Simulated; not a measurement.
# Cu4S2N4, r2SCAN +U: a self-consistent calculation at fixed positions

Program: an electronic-structure code (development build), plane waves with its own PAW datasets. The cell is a known structure type with other elements put in, at an estimated volume. It was generated, and needn't be a real material.

## Input

Lengths are in Å, energies in eV and positions fractional. Keys for the starting density, mixing and convergence are left out.

```yaml
crystal:
  lattice:
    - [0.0, 6.08511291, 0.0]
    - [3.51324288, 0.0, 0.0]
    - [0.0, 0.0, 6.24879711]
  atoms:
    - { symbol: Cu, position: [0.16665, 0.50005, 0.2793] }
    - { symbol: Cu, position: [0.66665, 5.0e-05, 0.2793] }
    - { symbol: Cu, position: [0.33335, 0.99995, 0.7207] }
    - { symbol: Cu, position: [0.83335, 0.49995, 0.7207] }
    - { symbol: S, position: [0.0, 0.0, 0.0] }
    - { symbol: S, position: [0.5, 0.5, 0.0] }
    - { symbol: "N", position: [0.16665, 0.50005, 0.6287] }
    - { symbol: "N", position: [0.66665, 5.0e-05, 0.6287] }
    - { symbol: "N", position: [0.33335, 0.99995, 0.3713] }
    - { symbol: "N", position: [0.83335, 0.49995, 0.3713] }
kpoints:
  mp_grid: { grid: [3, 5, 3], shift: [0.5, 0.5, 0.0] }
magnetization:
  spin_polarized: true
scf:
  occupations: { method: fermi_dirac }
hamiltonian:
  pseudopotentials: { kind: paw }
  xc: r2scan
  hubbard:
    projectors: all-electron-ortho-atomic
    sites: [{ species: Cu, l: d, u_eff: 2.2 }]
basis:
  ecutwfc: 500
```

## Result

- Free energy: -29860.9845 eV per cell, -2986.0984 eV per atom (its zero depends on the PAW datasets)
- Energy extrapolated to zero smearing: -29860.9171 eV per cell
- Valence electrons: 108
- k-points at the start of the run: 23 (the crystal's symmetry wasn't imposed)
- Spin: collinear
- Total spin moment of the cell: about 0.0 μB

Electrons near each atom are the smooth valence density's integral over a sphere (radii in Å: Cu 1.40, S 1.32, N 1.02). The spheres may overlap, only waves up to 11 Å⁻¹ are summed, and the values aren't ionic charges. The spin moments are the program's own, from other spheres that don't overlap.

| Atom | Electrons | Spin moment, μB |
|---|---|---|
| Cu 1 | 18.61 | -0.24 |
| Cu 2 | 18.61 | -0.24 |
| Cu 3 | 18.61 | 0.24 |
| Cu 4 | 18.61 | 0.24 |
| S 5 | 5.06 | 0.00 |
| S 6 | 5.06 | 0.00 |
| N 7 | 4.46 | 0.88 |
| N 8 | 4.46 | 0.88 |
| N 9 | 4.46 | -0.88 |
| N 10 | 4.46 | -0.88 |

Long-wave Fourier components of the smooth valence density, as its integral over the cell times exp(-iG·r), in electrons:

| h k l | d, Å | Re | Im |
|---|---|---|---|
| 0 0 1 | 6.249 | -15.6 | 0.00 |
| 0 0 2 | 3.124 | -50.1 | 0.00 |
| 1 1 0 | 3.043 | -30.6 | 0.00 |
| 1 -1 0 | 3.043 | -30.6 | 0.00 |
| 2 0 0 | 3.043 | -30.6 | 0.00 |
| 1 1 1 | 2.736 | 53.2 | 0.00 |
| 1 1 -1 | 2.736 | -26.3 | 0.00 |
| 1 -1 1 | 2.736 | 53.2 | 0.00 |
| 1 -1 -1 | 2.736 | -26.2 | 0.00 |
| 2 0 1 | 2.736 | -26.2 | 0.00 |
| 2 0 -1 | 2.736 | 53.2 | 0.00 |
| 1 1 2 | 2.180 | 17.7 | 0.00 |
| 1 1 -2 | 2.180 | 32.5 | 0.00 |
| 1 -1 2 | 2.180 | 17.7 | 0.00 |

This state isn't known to be the ground state.
